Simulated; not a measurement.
# Mo4S8Ga, PBE: a self-consistent calculation at fixed positions

Program: an electronic-structure code (development build), plane waves with its own PAW datasets. The cell is strained, with displaced atoms. It was generated, and needn't be a real material.

## Input

Lengths are in Å, energies in eV and positions fractional. Keys for the starting density, mixing and convergence are left out.

```yaml
crystal:
  lattice:
    - [0.000365, 4.813442, 4.812519]
    - [4.813693, 0.000598, 4.812285]
    - [4.814662, 4.814178, -0.000371]
  atoms:
    - { symbol: Mo, position: [0.397284, 0.386115, 0.394635] }
    - { symbol: Mo, position: [0.784676, 0.43074, 0.380471] }
    - { symbol: Mo, position: [0.408554, 0.392011, 0.812127] }
    - { symbol: Mo, position: [0.404749, 0.80002, 0.374451] }
    - { symbol: S, position: [0.643417, 0.630127, 0.637327] }
    - { symbol: S, position: [0.085006, 0.650172, 0.646912] }
    - { symbol: S, position: [0.635412, 0.628495, 0.094516] }
    - { symbol: S, position: [0.627849, 0.099732, 0.645786] }
    - { symbol: S, position: [0.142109, 0.134172, 0.129452] }
    - { symbol: S, position: [0.591935, 0.119895, 0.162609] }
    - { symbol: S, position: [0.146574, 0.122844, 0.578441] }
    - { symbol: S, position: [0.112598, 0.57306, 0.155106] }
    - { symbol: Ga, position: [0.993898, 0.006979, 0.000818] }
kpoints:
  mp_grid: { grid: [3, 3, 3], shift: [0.0, 0.0, 0.0] }
magnetization:
  spin_polarized: false
scf:
  occupations: { method: fermi_dirac }
  lower_state_search: "off"
hamiltonian:
  pseudopotentials: { kind: paw }
  xc: pbe
basis:
  ecutwfc: 420
```

## Result

- Free energy: -30832.0178 eV per cell, -2371.6937 eV per atom (its zero depends on the PAW datasets)
- Energy extrapolated to zero smearing: -30831.9327 eV per cell
- Valence electrons: 117
- k-points at the start of the run: 14
- Spin: not polarised

Electrons near each atom are the smooth valence density's integral over a sphere (radii in Å: Mo 1.40, S 1.32, Ga 1.40). The spheres may overlap, only waves up to 11 Å⁻¹ are summed, and the values aren't ionic charges.

| Atom | Electrons |
|---|---|
| Mo 1 | 12.96 |
| Mo 2 | 13.30 |
| Mo 3 | 12.98 |
| Mo 4 | 13.15 |
| S 5 | 5.58 |
| S 6 | 5.45 |
| S 7 | 5.90 |
| S 8 | 5.61 |
| S 9 | 5.49 |
| S 10 | 5.56 |
| S 11 | 5.42 |
| S 12 | 5.52 |
| Ga 13 | 12.29 |

Long-wave Fourier components of the smooth valence density, as the integral over the cell of the density times exp(-iG·r), in electrons:

| h k l | d, Å | Re | Im |
|---|---|---|---|
| 0 0 1 | 5.559 | -10.7 | -13.1 |
| 1 1 1 | 5.558 | -13.1 | 9.79 |
| 1 0 0 | 5.558 | -14.4 | -7.65 |
| 0 1 0 | 5.557 | -13.0 | -9.17 |
| 0 1 1 | 4.814 | 19.5 | 0.18 |
| 1 0 1 | 4.814 | 19.2 | 1.59 |
| 1 1 0 | 4.813 | 16.1 | -0.55 |
| 1 1 2 | 3.404 | 11.5 | 1.22 |
| 1 0 -1 | 3.404 | 13.3 | -1.01 |
| 0 1 -1 | 3.403 | 11.8 | -2.48 |
| 1 -1 0 | 3.403 | 15.2 | -3.83 |
| 1 2 1 | 3.403 | 13.1 | -5.08 |
| 2 1 1 | 3.403 | 13.1 | -0.19 |
| 0 1 2 | 2.903 | 15.7 | -12.8 |

This state isn't known to be the ground state.
